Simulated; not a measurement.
# CsO2Cu3, r2SCANh: a self-consistent calculation at fixed positions

Program: an electronic-structure code (development build), plane waves with its own PAW datasets. The cell is strained, with displaced atoms. It was generated, and needn't be a real material.

## Input

Lengths are in Å, energies in eV and positions fractional. Keys for the starting density, mixing and convergence are left out.

```yaml
crystal:
  lattice:
    - [2.621566, 4.542936, -0.002057]
    - [-2.618539, 4.541188, -0.002267]
    - [0.000218, -0.002588, 5.428554]
  atoms:
    - { symbol: Cs, position: [0.026746, 0.947144, 0.504495] }
    - { symbol: O, position: [0.348343, 0.323024, 0.153945] }
    - { symbol: O, position: [0.684718, 0.662202, 0.788779] }
    - { symbol: Cu, position: [0.504107, 0.002309, 0.031416], spin: 1.0 }
    - { symbol: Cu, position: [0.505668, 0.504852, 0.9886], spin: 1.0 }
    - { symbol: Cu, position: [0.97739, 0.512408, 0.023462], spin: 1.0 }
kpoints:
  mp_grid: { grid: [2, 2, 2], shift: [0, 0, 0] }
magnetization:
  spin_polarized: true
scf:
  occupations: { method: fermi_dirac, width: 0.0202 }
hamiltonian:
  pseudopotentials: { kind: paw }
  xc: r2scanh
basis:
  ecutwfc: 500
```

## Result

The hybrid ran on the mesh above. Its free energy and density were then corrected to a 4×4×4 mesh, by adding the change that an r2SCAN run showed between the two meshes.

- Free energy: -26712.6145 eV per cell, -4452.1024 eV per atom (its zero depends on the PAW datasets)
- Valence electrons: 78
- k-points at the start of the run: 8
- Spin: collinear, with every site's spin moment under 0.01 μB

Electrons near each atom are the smooth valence density's integral over a sphere (radii in Å: Cs 1.40, O 0.95, Cu 1.40). The spheres may overlap, only waves up to 11 Å⁻¹ are summed, and the values aren't ionic charges.

| Atom | Electrons |
|---|---|
| Cs 1 | 6.69 |
| O 2 | 5.94 |
| O 3 | 5.67 |
| Cu 4 | 19.64 |
| Cu 5 | 19.17 |
| Cu 6 | 19.16 |

Long-wave Fourier components of the smooth valence density, as the integral over the cell of the density times exp(-iG·r), in electrons:

| h k l | d, Å | Re | Im |
|---|---|---|---|
| 0 0 1 | 5.429 | 49.7 | -3.70 |
| 1 1 0 | 4.542 | -17.1 | -0.35 |
| 1 0 0 | 4.540 | -16.9 | 3.11 |
| 0 1 0 | 4.538 | -16.8 | 3.12 |
| 1 1 -1 | 3.485 | -28.2 | -6.25 |
| 1 0 -1 | 3.483 | -14.0 | 2.34 |
| 0 1 -1 | 3.482 | -13.4 | 1.17 |
| 1 0 1 | 3.482 | -28.5 | 2.82 |
| 1 1 1 | 3.482 | -13.3 | 5.15 |
| 0 1 1 | 3.481 | -28.5 | -3.76 |
| 0 0 2 | 2.714 | 36.9 | -9.53 |
| 2 1 0 | 2.623 | -3.22 | -3.64 |
| 1 2 0 | 2.621 | -3.61 | 2.80 |
| 1 -1 0 | 2.620 | -3.45 | -5.15 |

This state isn't known to be the ground state.
